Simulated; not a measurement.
# O2Si4N4, r2SCAN: a self-consistent calculation at fixed positions

Program: an electronic-structure code (development build), plane waves with its own PAW datasets. The cell matches entry 2300529 of the Crystallography Open Database, at 0.986 times its volume per atom.

## Input

Lengths are in Å, energies in eV and positions fractional. Keys for the starting density, mixing and convergence are left out.

```yaml
crystal:
  lattice:
    - [4.402182, 2.712863, 0.0]
    - [4.402182, -2.712863, 0.0]
    - [0.0, 0.0, -4.800752]
  atoms:
    - { symbol: O, position: [0.217, 0.783, 0.77] }
    - { symbol: O, position: [0.783, 0.217, 0.27] }
    - { symbol: Si, position: [0.326, 0.032, 0.703] }
    - { symbol: Si, position: [0.674, 0.968, 0.203] }
    - { symbol: Si, position: [0.968, 0.674, 0.703] }
    - { symbol: Si, position: [0.032, 0.326, 0.203] }
    - { symbol: "N", position: [0.3419, 0.0879, 0.36] }
    - { symbol: "N", position: [0.6581, 0.9121, 0.86] }
    - { symbol: "N", position: [0.9121, 0.6581, 0.36] }
    - { symbol: "N", position: [0.0879, 0.3419, 0.86] }
kpoints:
  mp_grid: { grid: [4, 4, 4], shift: [0.0, 0.0, 0.5] }
magnetization:
  spin_polarized: false
scf:
  occupations: { method: methfessel_paxton, width: 0.135 }
  lower_state_search: "off"
hamiltonian:
  pseudopotentials: { kind: paw }
  xc: r2scan
basis:
  ecutwfc: 500
```

## Result

- Free energy: -5245.5594 eV per cell, -524.5559 eV per atom (its zero depends on the PAW datasets)
- Energy extrapolated to zero smearing: -5245.5594 eV per cell
- Valence electrons: 48
- k-points at the start of the run: 14
- Spin: not polarised

Electrons near each atom are the smooth valence density's integral over a sphere (radii in Å: O 0.95, Si 1.40, N 1.02). The spheres may overlap, only waves up to 11 Å⁻¹ are summed, and the values aren't ionic charges.

| Atom | Electrons |
|---|---|
| O 1 | 5.97 |
| O 2 | 5.97 |
| Si 3 | 6.26 |
| Si 4 | 6.26 |
| Si 5 | 6.26 |
| Si 6 | 6.26 |
| N 7 | 5.47 |
| N 8 | 5.47 |
| N 9 | 5.47 |
| N 10 | 5.47 |

Long-wave Fourier components of the smooth valence density, as its integral over the cell times exp(-iG·r), in electrons:

| h k l | d, Å | Re | Im |
|---|---|---|---|
| 0 1 0 | 4.619 | 7.03 | 0.00 |
| 1 0 0 | 4.619 | 7.03 | 0.00 |
| 1 1 0 | 4.402 | -9.84 | 0.00 |
| 0 1 1 | 3.329 | -8.99 | -0.85 |
| 0 1 -1 | 3.329 | 8.99 | -0.85 |
| 1 0 1 | 3.329 | 8.99 | 0.85 |
| 1 0 -1 | 3.329 | -8.99 | 0.85 |
| 1 -1 0 | 2.713 | -8.81 | 0.00 |
| 1 2 0 | 2.581 | -5.00 | 0.00 |
| 2 1 0 | 2.581 | -5.00 | 0.00 |
| 0 0 2 | 2.400 | -11.0 | 12.6 |
| 1 -1 1 | 2.362 | -4.39 | 7.48 |
| 1 -1 -1 | 2.362 | 4.39 | 7.48 |
| 0 2 0 | 2.309 | -6.34 | 0.00 |

This state isn't known to be the ground state.
